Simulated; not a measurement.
# Mg2S2O6, PBE: a self-consistent calculation at fixed positions

Program: an electronic-structure code (development build), plane waves with its own PAW datasets. The cell is a crystal's, with a point defect. It was generated, and needn't be a real material.

## Input

Lengths are in Å, energies in eV and positions fractional. Keys for the starting density, mixing and convergence are left out.

```yaml
crystal:
  lattice:
    - [5.386032, -0.005433, -0.096069]
    - [-2.697721, 4.53068, 0.034489]
    - [-2.782638, 1.497701, 4.81993]
  atoms:
    - { symbol: Mg, position: [0.372112, 0.646622, 0.068658] }
    - { symbol: Mg, position: [0.642073, 0.370376, 0.913975] }
    - { symbol: S, position: [0.137329, 0.858596, 0.428081] }
    - { symbol: O, position: [0.870372, 0.17308, 0.540915] }
    - { symbol: O, position: [0.557905, 0.749014, 0.729672] }
    - { symbol: S, position: [0.179454, 0.011181, 0.733326] }
    - { symbol: O, position: [0.92209, 0.42471, 0.716642] }
    - { symbol: O, position: [0.423797, 0.272315, 0.211305] }
    - { symbol: O, position: [0.806197, 0.971901, 0.258694] }
    - { symbol: O, position: [0.058161, 0.570613, 0.266293] }
kpoints:
  mp_grid: { grid: [4, 4, 4], shift: [0.0, 0.0, 0.5] }
magnetization:
  spin_polarized: false
scf:
  occupations: { method: fermi_dirac }
  lower_state_search: "off"
hamiltonian:
  pseudopotentials: { kind: paw }
  xc: pbe
basis:
  ecutwfc: 420
```

## Result

- Free energy: -9044.3032 eV per cell, -904.4303 eV per atom (its zero depends on the PAW datasets)
- Energy extrapolated to zero smearing: -9044.2054 eV per cell
- Valence electrons: 68
- k-points at the start of the run: 32
- Spin: not polarised

Electrons near each atom are the smooth valence density's integral over a sphere (radii in Å: Mg 1.40, S 1.32, O 0.95). The spheres may overlap, only waves up to 11 Å⁻¹ are summed, and the values aren't ionic charges.

| Atom | Electrons |
|---|---|
| Mg 1 | 9.62 |
| Mg 2 | 9.44 |
| S 3 | 5.51 |
| O 4 | 5.27 |
| O 5 | 5.47 |
| S 6 | 5.62 |
| O 7 | 5.41 |
| O 8 | 5.54 |
| O 9 | 5.59 |
| O 10 | 5.50 |

Long-wave Fourier components of the smooth valence density, as the integral over the cell of the density times exp(-iG·r), in electrons:

| h k l | d, Å | Re | Im |
|---|---|---|---|
| 0 0 1 | 4.774 | 4.37 | -0.77 |
| 1 -1 -1 | 4.444 | -1.35 | -0.47 |
| 1 0 0 | 4.356 | -1.64 | 2.65 |
| 0 1 0 | 4.325 | -6.89 | -0.47 |
| 1 0 -1 | 3.946 | -8.73 | -0.78 |
| 1 -1 0 | 3.840 | -5.34 | 2.62 |
| 0 1 1 | 3.817 | -9.00 | -0.79 |
| 1 -1 -2 | 2.872 | -14.7 | 1.65 |
| 0 1 -1 | 2.817 | -12.9 | 3.29 |
| 1 0 1 | 2.785 | -20.4 | -3.51 |
| 2 -1 -1 | 2.692 | 7.21 | -3.09 |
| 1 -2 -1 | 2.635 | 5.12 | 2.33 |
| 1 1 0 | 2.630 | 12.3 | -0.39 |
| 1 0 -2 | 2.473 | 1.97 | -2.44 |

This state isn't known to be the ground state.
